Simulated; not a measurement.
# B2La2N2Ni2H2O2MgC2, PBE: a self-consistent calculation at fixed positions

Program: an electronic-structure code (development build), plane waves with its own PAW datasets. The cell is a stack of two films. It was generated, and needn't be a real material.

## Input

Lengths are in Å, energies in eV and positions fractional. Keys for the starting density, mixing and convergence are left out.

```yaml
crystal:
  lattice:
    - [3.29253, -0.088252, 0.114122]
    - [0.609681, 3.006428, -0.104479]
    - [1.054038, -1.257743, 30.791967]
  atoms:
    - { symbol: B, position: [0.576016, 0.965978, 0.160643], spin: 0.0 }
    - { symbol: B, position: [0.06305, 0.478284, 0.203023], spin: 0.0 }
    - { symbol: La, position: [0.041493, 0.472326, 0.062864], spin: 0.0 }
    - { symbol: La, position: [0.569016, 0.972611, 0.301739], spin: 0.0 }
    - { symbol: "N", position: [0.549494, 0.987159, 0.067187], spin: 0.0 }
    - { symbol: "N", position: [0.069975, 0.469922, 0.297252], spin: 0.0 }
    - { symbol: Ni, position: [0.552445, 0.483529, 0.181553], spin: 2.0 }
    - { symbol: Ni, position: [0.061841, 0.953347, 0.184682], spin: 2.0 }
    - { symbol: H, position: [0.499092, 0.549232, 0.609336], spin: 0.0 }
    - { symbol: O, position: [0.453501, 0.575904, 0.630942], spin: 0.0 }
    - { symbol: Mg, position: [0.151074, 0.224764, 0.653843], spin: 0.0 }
    - { symbol: O, position: [0.816365, 0.901569, 0.678932], spin: 0.0 }
    - { symbol: H, position: [0.797935, 0.916619, 0.70188], spin: 0.0 }
    - { symbol: C, position: [0.136494, 0.248623, 0.751003], spin: 0.0 }
    - { symbol: C, position: [0.480974, 0.562659, 0.749307], spin: 0.0 }
kpoints:
  mp_grid: { grid: [6, 6, 1], shift: [0.0, 0.5, 0.0] }
magnetization:
  spin_polarized: true
scf:
  occupations: { method: fermi_dirac }
hamiltonian:
  pseudopotentials: { kind: paw }
  xc: pbe
basis:
  ecutwfc: 420
```

## Result

- Free energy: -28829.1152 eV per cell, -1921.9410 eV per atom (its zero depends on the PAW datasets)
- Energy extrapolated to zero smearing: -28829.0172 eV per cell
- Valence electrons: 106
- k-points at the start of the run: 18
- Spin: collinear, with every site's spin moment under 0.01 μB

Electrons near each atom are the smooth valence density's integral over a sphere (radii in Å: B 1.15, La 1.40, N 1.02, Ni 1.38, H 0.66, O 0.95, Mg 1.40, C 1.06). The spheres may overlap, only waves up to 11 Å⁻¹ are summed, and the values aren't ionic charges.

| Atom | Electrons |
|---|---|
| B 1 | 4.36 |
| B 2 | 4.72 |
| La 3 | 8.91 |
| La 4 | 8.90 |
| N 5 | 5.12 |
| N 6 | 5.11 |
| Ni 7 | 20.19 |
| Ni 8 | 20.19 |
| H 9 | 2.25 |
| O 10 | 6.27 |
| Mg 11 | 10.41 |
| O 12 | 6.21 |
| H 13 | 2.08 |
| C 14 | 3.32 |
| C 15 | 3.31 |

Long-wave Fourier components of the smooth valence density, as its integral over the cell times exp(-iG·r), in electrons:

| h k l | d, Å | Re | Im |
|---|---|---|---|
| 0 0 1 | 30.661 | 13.4 | -31.9 |
| 0 0 2 | 15.330 | -45.4 | -54.1 |
| 0 0 3 | 10.220 | -0.35 | 4.17 |
| 0 0 4 | 7.665 | -8.06 | 24.4 |
| 0 0 5 | 6.132 | 10.9 | -3.30 |
| 0 0 6 | 5.110 | 30.8 | -9.97 |
| 0 0 7 | 4.380 | -19.6 | -42.6 |
| 0 0 8 | 3.833 | -42.4 | -22.6 |
| 0 0 9 | 3.407 | -22.1 | 47.4 |
| 1 0 1 | 3.246 | 3.90 | 3.35 |
| 1 0 0 | 3.236 | 0.24 | -4.82 |
| 1 0 2 | 3.220 | -5.04 | 1.26 |
| 1 0 -1 | 3.191 | -2.35 | 0.87 |
| 1 0 3 | 3.161 | 5.33 | -2.71 |

This state isn't known to be the ground state.
